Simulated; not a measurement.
# Ca4Bi7P8, r2SCAN: a self-consistent calculation at fixed positions

Program: an electronic-structure code (development build), plane waves with its own PAW datasets. The cell is a crystal's, with a point defect. It was generated, and needn't be a real material.

## Input

Lengths are in Å, energies in eV and positions fractional. Keys for the starting density, mixing and convergence are left out.

```yaml
crystal:
  lattice:
    - [6.290621, 3.61037, 0.040394]
    - [-2.084734, 3.589343, -0.089828]
    - [2.384757, 3.31362, 18.167294]
  atoms:
    - { symbol: Ca, position: [0.229087, 0.23982, 0.516763] }
    - { symbol: Ca, position: [0.79453, 0.707303, 0.493006] }
    - { symbol: Ca, position: [0.986341, 0.007418, 0.021826] }
    - { symbol: Ca, position: [0.511422, 0.516214, 0.983868] }
    - { symbol: Bi, position: [0.150326, 0.761169, 0.343387] }
    - { symbol: Bi, position: [0.677192, 0.331164, 0.330307] }
    - { symbol: Bi, position: [0.279342, 0.583168, 0.837313] }
    - { symbol: Bi, position: [0.714232, 0.083723, 0.819327] }
    - { symbol: Bi, position: [0.749558, 0.439079, 0.153728] }
    - { symbol: Bi, position: [0.32979, 0.680052, 0.662211] }
    - { symbol: Bi, position: [0.899432, 0.160984, 0.669981] }
    - { symbol: P, position: [0.489047, 0.800578, 0.383336] }
    - { symbol: P, position: [0.947479, 0.257472, 0.397109] }
    - { symbol: P, position: [0.400363, 0.035692, 0.897748] }
    - { symbol: P, position: [0.885945, 0.586814, 0.900908] }
    - { symbol: P, position: [0.13277, 0.395099, 0.106626] }
    - { symbol: P, position: [0.591698, 0.932185, 0.089859] }
    - { symbol: P, position: [0.000161, 0.679334, 0.61245] }
    - { symbol: P, position: [0.500054, 0.184868, 0.624289] }
kpoints:
  mp_grid: { grid: [3, 4, 1], shift: [0.5, 0.5, 0.5] }
magnetization:
  spin_polarized: false
scf:
  occupations: { method: fermi_dirac }
  lower_state_search: "off"
hamiltonian:
  pseudopotentials: { kind: paw }
  xc: r2scan
basis:
  ecutwfc: 500
```

## Result

- Free energy: -100236.4429 eV per cell, -5275.6023 eV per atom (its zero depends on the PAW datasets)
- Energy extrapolated to zero smearing: -100236.2872 eV per cell
- Valence electrons: 185
- k-points at the start of the run: 6
- Spin: not polarised

Electrons near each atom are the smooth valence density's integral over a sphere (radii in Å: Ca 1.40, Bi 1.40, P 1.39). The spheres may overlap, only waves up to 11 Å⁻¹ are summed, and the values aren't ionic charges.

| Atom | Electrons |
|---|---|
| Ca 1 | 8.37 |
| Ca 2 | 8.42 |
| Ca 3 | 8.45 |
| Ca 4 | 8.46 |
| Bi 5 | 12.86 |
| Bi 6 | 12.94 |
| Bi 7 | 12.86 |
| Bi 8 | 12.90 |
| Bi 9 | 12.80 |
| Bi 10 | 13.01 |
| Bi 11 | 13.15 |
| P 12 | 4.54 |
| P 13 | 4.70 |
| P 14 | 4.79 |
| P 15 | 4.28 |
| P 16 | 4.22 |
| P 17 | 4.36 |
| P 18 | 4.91 |
| P 19 | 4.64 |

Long-wave Fourier components of the smooth valence density, as its integral over the cell times exp(-iG·r), in electrons:

| h k l | d, Å | Re | Im |
|---|---|---|---|
| 0 0 1 | 18.178 | -6.67 | 14.8 |
| 0 0 2 | 9.089 | -2.36 | 8.29 |
| 1 0 1 | 7.128 | 5.08 | 4.99 |
| 1 0 0 | 7.098 | 3.35 | 11.9 |
| 1 0 2 | 6.254 | 8.94 | -15.1 |
| 1 0 -1 | 6.194 | -24.9 | 12.5 |
| 0 0 3 | 6.059 | 16.2 | -6.85 |
| 1 0 3 | 5.163 | 13.9 | -17.4 |
| 1 0 -2 | 5.107 | -0.94 | 3.39 |
| 0 0 4 | 4.545 | -35.9 | -12.8 |
| 1 0 4 | 4.245 | -3.72 | 4.50 |
| 1 0 -3 | 4.201 | -3.95 | -3.39 |
| 0 1 0 | 4.141 | -12.7 | -1.68 |
| 0 1 1 | 4.101 | -5.05 | 8.75 |

This state isn't known to be the ground state.
